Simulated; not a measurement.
# Ni2YbSi2, a composed functional: a self-consistent calculation at fixed positions

Program: an electronic-structure code (development build), plane waves with its own PAW datasets. The cell is a known structure type with other elements put in, at an estimated volume. It was generated, and needn't be a real material.

## Input

Lengths are in Å, energies in eV and positions fractional. Keys for the starting density, mixing and convergence are left out.

```yaml
crystal:
  lattice:
    - [0.0, 3.915795, 0.0]
    - [3.915795, 0.0, 0.0]
    - [1.957898, 1.957898, -4.717145]
  atoms:
    - { symbol: Ni, position: [0.75, 0.25, 0.5], spin: 2.0 }
    - { symbol: Ni, position: [0.25, 0.75, 0.5], spin: 2.0 }
    - { symbol: Yb, position: [0.0, 0.0, 0.0], spin: 1.0 }
    - { symbol: Si, position: [0.375, 0.375, 0.25] }
    - { symbol: Si, position: [0.625, 0.625, 0.75] }
kpoints:
  mp_grid: { grid: [5, 5, 4], shift: [0, 0, 0] }
magnetization:
  spin_polarized: true
scf:
  occupations: { method: fermi_dirac, width: 0.0113 }
hamiltonian:
  pseudopotentials: { kind: paw }
  xc:
    exchange: hjs_pbesol
    correlation: pbesol
    exx: { coeff: 0.187, omega: 0.259 }
basis:
  ecutwfc: 420
```

## Result

- Free energy: -26574.0417 eV per cell, -5314.8083 eV per atom (its zero depends on the PAW datasets)
- Energy extrapolated to zero smearing: -26574.0412 eV per cell
- Valence electrons: 68
- k-points at the start of the run: 33
- Spin: collinear
- Total spin moment of the cell: about 0.1 μB

Electrons near each atom are the smooth valence density's integral over a sphere (radii in Å: Ni 1.38, Yb 1.40, Si 1.40). The spheres may overlap, only waves up to 11 Å⁻¹ are summed, and the values aren't ionic charges. The spin moments are the program's own, from other spheres that don't overlap.

| Atom | Electrons | Spin moment, μB |
|---|---|---|
| Ni 1 | 18.14 | -0.19 |
| Ni 2 | 18.14 | -0.19 |
| Yb 3 | 22.04 | 0.58 |
| Si 4 | 3.79 | -0.02 |
| Si 5 | 3.79 | -0.02 |

Long-wave Fourier components of the smooth valence density, as its integral over the cell times exp(-iG·r), in electrons:

| h k l | d, Å | Re | Im |
|---|---|---|---|
| 0 0 1 | 4.717 | -11.9 | 0.00 |
| 0 1 0 | 3.617 | 15.7 | 0.00 |
| 1 0 0 | 3.617 | 15.7 | 0.00 |
| 0 1 1 | 3.617 | 15.7 | 0.00 |
| 1 0 1 | 3.617 | 15.7 | 0.00 |
| 1 -1 0 | 2.769 | -9.08 | 0.00 |
| 1 1 1 | 2.769 | -9.08 | 0.00 |
| 0 1 2 | 2.452 | 14.9 | 0.00 |
| 0 1 -1 | 2.452 | 14.9 | 0.00 |
| 1 0 2 | 2.452 | 14.9 | 0.00 |
| 1 0 -1 | 2.452 | 14.9 | 0.00 |
| 1 1 0 | 2.388 | 37.9 | 0.00 |
| 1 1 2 | 2.388 | 37.9 | 0.00 |
| 1 -1 1 | 2.388 | 37.9 | 0.00 |

This state isn't known to be the ground state.
